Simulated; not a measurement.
# Yb2N2, PBE: a self-consistent calculation at fixed positions

Program: an electronic-structure code (development build), plane waves with its own PAW datasets. The cell matches entry 9008771 of the Crystallography Open Database, at 1.024 times its volume per atom.

## Input

Lengths are in Å, energies in eV and positions fractional. Keys for the starting density, mixing and convergence are left out.

```yaml
crystal:
  lattice:
    - [2.41199291, 4.82398582, 2.41199291]
    - [2.41199291, 0.0, 2.41199291]
    - [-2.41199291, 0.0, 2.41199291]
  atoms:
    - { symbol: Yb, position: [0.0, 0.0, 0.0] }
    - { symbol: Yb, position: [0.5, 0.0, 0.5] }
    - { symbol: "N", position: [0.0, 0.5, 0.5] }
    - { symbol: "N", position: [0.5, 0.5, 0.0] }
kpoints:
  mp_grid: { grid: [4, 6, 5], shift: [0.0, 0.0, 0.5] }
magnetization:
  spin_polarized: true
scf:
  occupations: { method: fermi_dirac, width: 0.0213 }
hamiltonian:
  pseudopotentials: { kind: paw }
  xc: pbe
basis:
  ecutwfc: 420
```

## Result

- Free energy: -28362.7203 eV per cell, -7090.6801 eV per atom (its zero depends on the PAW datasets)
- Energy extrapolated to zero smearing: -28362.7156 eV per cell
- Valence electrons: 58
- k-points at the start of the run: 42
- Spin: collinear
- Total spin moment of the cell: about -0.6 μB

Electrons near each atom are the smooth valence density's integral over a sphere (radii in Å: Yb 1.40, N 1.02). The spheres may overlap, only waves up to 11 Å⁻¹ are summed, and the values aren't ionic charges. The spin moments are the program's own, from other spheres that don't overlap.

| Atom | Electrons | Spin moment, μB |
|---|---|---|
| Yb 1 | 22.19 | -0.26 |
| Yb 2 | 22.19 | -0.26 |
| N 3 | 4.80 | -0.04 |
| N 4 | 4.80 | -0.04 |

Long-wave Fourier components of the smooth valence density, as its integral over the cell times exp(-iG·r), in electrons:

| h k l | d, Å | Re | Im |
|---|---|---|---|
| 2 1 0 | 2.785 | 24.8 | 0.00 |
| 0 1 0 | 2.785 | 24.8 | 0.00 |
| 1 0 1 | 2.785 | 24.8 | 0.00 |
| 1 0 -1 | 2.785 | 24.8 | 0.00 |
| 1 1 1 | 2.412 | 33.7 | 0.00 |
| 1 1 -1 | 2.412 | 33.7 | 0.00 |
| 2 0 0 | 2.412 | 33.7 | 0.00 |
| 3 1 -1 | 1.706 | 22.2 | 0.00 |
| 3 1 1 | 1.706 | 22.2 | 0.00 |
| 0 0 2 | 1.706 | 22.2 | 0.00 |
| 1 -1 1 | 1.706 | 22.2 | 0.00 |
| 1 -1 -1 | 1.706 | 22.2 | 0.00 |
| 2 2 0 | 1.706 | 22.2 | 0.00 |
| 0 1 2 | 1.454 | 13.2 | 0.00 |

This state isn't known to be the ground state.
